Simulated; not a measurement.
# Ba2Ti2O6, r2SCAN +U: a self-consistent calculation at fixed positions

Program: an electronic-structure code (development build), plane waves with its own PAW datasets. The cell matches entry 9014492 of the Crystallography Open Database, at 1.046 times its volume per atom.

## Input

Lengths are in Å, energies in eV and positions fractional. Keys for the starting density, mixing and convergence are left out.

```yaml
crystal:
  lattice:
    - [-8.087152, 0.0, 0.0]
    - [0.0, -2.88054535, 2.8907487]
    - [0.0, 2.88054535, 2.8907487]
  atoms:
    - { symbol: Ba, position: [0.0, 0.0, 0.0] }
    - { symbol: Ba, position: [0.5, 0.0, 0.0] }
    - { symbol: Ti, position: [0.25, 0.517, 0.517] }
    - { symbol: Ti, position: [0.75, 0.517, 0.517] }
    - { symbol: O, position: [0.0, 0.489, 0.489] }
    - { symbol: O, position: [0.5, 0.489, 0.489] }
    - { symbol: O, position: [0.25, 0.99233, 0.50453] }
    - { symbol: O, position: [0.75, 0.99233, 0.50453] }
    - { symbol: O, position: [0.25, 0.50453, 0.99233] }
    - { symbol: O, position: [0.75, 0.50453, 0.99233] }
kpoints:
  mp_grid: { grid: [3, 5, 5], shift: [0.5, 0.5, 0.5] }
magnetization:
  spin_polarized: true
scf:
  occupations: { method: methfessel_paxton, width: 0.0594 }
hamiltonian:
  pseudopotentials: { kind: paw }
  xc: r2scan
  hubbard:
    projectors: all-electron-ortho-atomic
    sites: [{ species: Ti, l: d, u_eff: 3.49 }]
basis:
  ecutwfc: 500
```

## Result

- Free energy: -20361.5470 eV per cell, -2036.1547 eV per atom (its zero depends on the PAW datasets)
- Energy extrapolated to zero smearing: -20361.5470 eV per cell
- Valence electrons: 80
- k-points at the start of the run: 18
- Spin: collinear, with every site's spin moment under 0.01 μB

Electrons near each atom are the smooth valence density's integral over a sphere (radii in Å: Ba 1.40, Ti 1.40, O 0.95). The spheres may overlap, only waves up to 11 Å⁻¹ are summed, and the values aren't ionic charges.

| Atom | Electrons |
|---|---|
| Ba 1 | 7.41 |
| Ba 2 | 7.41 |
| Ti 3 | 11.38 |
| Ti 4 | 11.38 |
| O 5 | 5.73 |
| O 6 | 5.73 |
| O 7 | 5.73 |
| O 8 | 5.73 |
| O 9 | 5.73 |
| O 10 | 5.73 |

Long-wave Fourier components of the smooth valence density, as its integral over the cell times exp(-iG·r), in electrons:

| h k l | d, Å | Re | Im |
|---|---|---|---|
| 0 1 0 | 4.081 | -16.8 | 1.95 |
| 0 0 1 | 4.081 | -16.8 | 1.95 |
| 2 0 0 | 4.044 | -16.9 | 0.00 |
| 0 1 1 | 2.891 | 10.8 | -2.11 |
| 0 1 -1 | 2.881 | 11.1 | 0.00 |
| 2 1 0 | 2.872 | 11.0 | -2.79 |
| 2 -1 0 | 2.872 | 11.0 | 2.79 |
| 2 0 1 | 2.872 | 11.0 | -2.79 |
| 2 0 -1 | 2.872 | 11.0 | 2.79 |
| 2 1 1 | 2.352 | 14.9 | 3.81 |
| 2 -1 -1 | 2.352 | 14.9 | -3.81 |
| 2 1 -1 | 2.346 | 14.7 | 0.00 |
| 2 -1 1 | 2.346 | 14.7 | 0.00 |
| 0 2 0 | 2.041 | 30.3 | -0.91 |

This state isn't known to be the ground state.
